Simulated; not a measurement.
# MoHg, r2SCAN: a self-consistent calculation at fixed positions

Program: an electronic-structure code (development build), plane waves with its own PAW datasets. The cell is a known structure type with other elements put in, at an estimated volume. It was generated, and needn't be a real material.

## Input

Lengths are in Å, energies in eV and positions fractional. Keys for the starting density, mixing and convergence are left out.

```yaml
crystal:
  lattice:
    - [3.545239, 0.0, 0.0]
    - [0.0, 3.545239, 0.0]
    - [0.0, 0.0, 3.545239]
  atoms:
    - { symbol: Mo, position: [0.5, 0.5, 0.5] }
    - { symbol: Hg, position: [0.0, 0.0, 0.0] }
kpoints:
  mp_grid: { grid: [5, 5, 5], shift: [0.0, 0.0, 0.0] }
magnetization:
  spin_polarized: false
scf:
  occupations: { method: methfessel_paxton, width: 0.2138 }
  lower_state_search: "off"
hamiltonian:
  pseudopotentials: { kind: paw }
  xc: r2scan
basis:
  ecutwfc: 500
```

## Result

- Free energy: -18792.7969 eV per cell, -9396.3984 eV per atom (its zero depends on the PAW datasets)
- Energy extrapolated to zero smearing: -18792.7983 eV per cell
- Valence electrons: 34
- k-points at the start of the run: 10
- Spin: not polarised

Electrons near each atom are the smooth valence density's integral over a sphere (radii in Å: Mo 1.40, Hg 1.40). The spheres may overlap, only waves up to 11 Å⁻¹ are summed, and the values aren't ionic charges.

| Atom | Electrons |
|---|---|
| Mo 1 | 12.11 |
| Hg 2 | 18.61 |

Long-wave Fourier components of the smooth valence density, as its integral over the cell times exp(-iG·r), in electrons:

| h k l | d, Å | Re | Im |
|---|---|---|---|
| 0 0 1 | 3.545 | 5.24 | 0.00 |
| 0 1 0 | 3.545 | 5.24 | 0.00 |
| 1 0 0 | 3.545 | 5.24 | 0.00 |
| 0 1 1 | 2.507 | 16.6 | 0.00 |
| 0 1 -1 | 2.507 | 16.6 | 0.00 |
| 1 0 1 | 2.507 | 16.6 | 0.00 |
| 1 0 -1 | 2.507 | 16.6 | 0.00 |
| 1 1 0 | 2.507 | 16.6 | 0.00 |
| 1 -1 0 | 2.507 | 16.6 | 0.00 |
| 1 1 1 | 2.047 | 3.51 | 0.00 |
| 1 1 -1 | 2.047 | 3.51 | 0.00 |
| 1 -1 1 | 2.047 | 3.51 | 0.00 |
| 1 -1 -1 | 2.047 | 3.51 | 0.00 |
| 0 0 2 | 1.773 | 9.87 | 0.00 |

This state isn't known to be the ground state.
